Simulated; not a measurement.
# Ag6Pd2, a composed functional: a self-consistent calculation at fixed positions

Program: an electronic-structure code (development build), plane waves with its own PAW datasets. The cell is a known structure type with other elements put in, then strained and with its atoms displaced. It was generated, and needn't be a real material.

## Input

Lengths are in Å, energies in eV and positions fractional. Keys for the starting density, mixing and convergence are left out.

```yaml
crystal:
  lattice:
    - [5.052833, -0.082879, -0.085275]
    - [-0.082879, 5.162825, -0.063347]
    - [-0.085275, -0.063347, 5.24217]
  atoms:
    - { symbol: Ag, position: [0.23028, 0.024539, 0.503646] }
    - { symbol: Ag, position: [0.493754, 0.760214, 0.011391] }
    - { symbol: Ag, position: [0.742282, 0.003804, 0.498085] }
    - { symbol: Ag, position: [0.483797, 0.262129, 0.993721] }
    - { symbol: Ag, position: [0.986196, 0.476361, 0.768279] }
    - { symbol: Ag, position: [0.96924, 0.494382, 0.224292] }
    - { symbol: Pd, position: [0.973158, 0.001859, 0.012265] }
    - { symbol: Pd, position: [0.496199, 0.496168, 0.495955] }
kpoints:
  mp_grid: { grid: [4, 4, 4], shift: [0.5, 0.5, 0.5] }
magnetization:
  spin_polarized: false
scf:
  occupations: { method: gaussian, width: 0.0111 }
  lower_state_search: "off"
hamiltonian:
  pseudopotentials: { kind: paw }
  xc: { exchange: r2scan, correlation: pbe }
basis:
  ecutwfc: 500
```

## Result

- Free energy: -59591.4471 eV per cell, -7448.9309 eV per atom (its zero depends on the PAW datasets)
- Energy extrapolated to zero smearing: -59591.4470 eV per cell
- Valence electrons: 150
- k-points at the start of the run: 32
- Spin: not polarised

Electrons near each atom are the smooth valence density's integral over a sphere (radii in Å: Ag 1.40, Pd 1.40). The spheres may overlap, only waves up to 11 Å⁻¹ are summed, and the values aren't ionic charges.

| Atom | Electrons |
|---|---|
| Ag 1 | 18.16 |
| Ag 2 | 18.14 |
| Ag 3 | 18.18 |
| Ag 4 | 18.16 |
| Ag 5 | 18.18 |
| Ag 6 | 18.19 |
| Pd 7 | 17.30 |
| Pd 8 | 17.25 |

Long-wave Fourier components of the smooth valence density, as its integral over the cell times exp(-iG·r), in electrons:

| h k l | d, Å | Re | Im |
|---|---|---|---|
| 0 0 1 | 5.239 | 4.44 | -1.83 |
| 0 1 0 | 5.160 | -0.20 | -6.44 |
| 1 0 0 | 5.049 | 0.74 | 4.56 |
| 0 1 -1 | 3.723 | -9.09 | 2.99 |
| 1 0 -1 | 3.698 | -1.28 | 0.91 |
| 1 -1 0 | 3.670 | 2.11 | 1.70 |
| 0 1 1 | 3.631 | -2.61 | 1.77 |
| 1 0 1 | 3.575 | 2.98 | 1.16 |
| 1 1 0 | 3.550 | -2.75 | -3.79 |
| 1 -1 -1 | 3.015 | -4.58 | 2.68 |
| 1 1 -1 | 2.997 | -2.81 | 1.72 |
| 1 -1 1 | 2.996 | -6.07 | 0.41 |
| 1 1 1 | 2.885 | -4.10 | -0.75 |
| 0 0 2 | 2.619 | 43.9 | -3.06 |

This state isn't known to be the ground state.
